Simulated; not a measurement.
# Ba3P3Na3, PBE: a self-consistent calculation at fixed positions

Program: an electronic-structure code (development build), plane waves with its own PAW datasets. The cell is a slab in vacuum. It was generated, and needn't be a real material.

## Input

Lengths are in Å, energies in eV and positions fractional. Keys for the starting density, mixing and convergence are left out.

```yaml
crystal:
  lattice:
    - [7.738377, 0.0, 0.0]
    - [4.302986, 6.974888, 0.0]
    - [0.0, 0.0, 11.711842]
  atoms:
    - { symbol: Ba, position: [0.586878, 0.439191, 0.289556] }
    - { symbol: Ba, position: [0.386852, 0.037655, 0.292734] }
    - { symbol: Ba, position: [0.997853, 0.618816, 0.303412] }
    - { symbol: P, position: [0.316812, 0.340369, 0.098669] }
    - { symbol: P, position: [0.611639, 0.695588, 0.123973] }
    - { symbol: Na, position: [0.242961, 0.740081, 0.103613] }
    - { symbol: Na, position: [0.766367, 0.997332, 0.090952] }
    - { symbol: Na, position: [0.014233, 0.226096, 0.084893] }
    - { symbol: P, position: [0.988474, 0.031219, 0.281065] }
kpoints:
  mp_grid: { grid: [3, 3, 1], shift: [0.0, 0.0, 0.0] }
magnetization:
  spin_polarized: false
scf:
  occupations: { method: fermi_dirac }
  lower_state_search: "off"
hamiltonian:
  pseudopotentials: { kind: paw }
  xc: pbe
basis:
  ecutwfc: 420
```

## Result

- Free energy: -24577.3099 eV per cell, -2730.8122 eV per atom (its zero depends on the PAW datasets)
- Energy extrapolated to zero smearing: -24577.2822 eV per cell
- Valence electrons: 72
- k-points at the start of the run: 5
- Spin: not polarised

Electrons near each atom are the smooth valence density's integral over a sphere (radii in Å: Ba 1.40, P 1.39, Na 1.40). The spheres may overlap, only waves up to 11 Å⁻¹ are summed, and the values aren't ionic charges.

| Atom | Electrons |
|---|---|
| Ba 1 | 7.41 |
| Ba 2 | 7.40 |
| Ba 3 | 7.36 |
| P 4 | 4.19 |
| P 5 | 4.28 |
| Na 6 | 8.34 |
| Na 7 | 8.25 |
| Na 8 | 8.26 |
| P 9 | 4.29 |

Long-wave Fourier components of the smooth valence density, as its integral over the cell times exp(-iG·r), in electrons:

| h k l | d, Å | Re | Im |
|---|---|---|---|
| 0 0 1 | 11.712 | 20.8 | -51.8 |
| 0 1 0 | 6.975 | 4.04 | 0.31 |
| 1 1 0 | 6.942 | 4.75 | 0.23 |
| 1 0 0 | 6.586 | 3.78 | -2.56 |
| 0 1 1 | 5.993 | 6.15 | -2.46 |
| 0 1 -1 | 5.993 | 3.78 | 1.06 |
| 1 1 1 | 5.972 | 4.80 | -2.63 |
| 1 1 -1 | 5.972 | 5.28 | 3.17 |
| 0 0 2 | 5.856 | -11.7 | -17.2 |
| 1 0 1 | 5.740 | 2.03 | -2.48 |
| 1 0 -1 | 5.740 | 5.48 | -0.04 |
| 0 1 2 | 4.485 | 3.97 | -7.47 |
| 0 1 -2 | 4.485 | 2.24 | 3.75 |
| 1 1 2 | 4.476 | 1.60 | -5.57 |

This state isn't known to be the ground state.
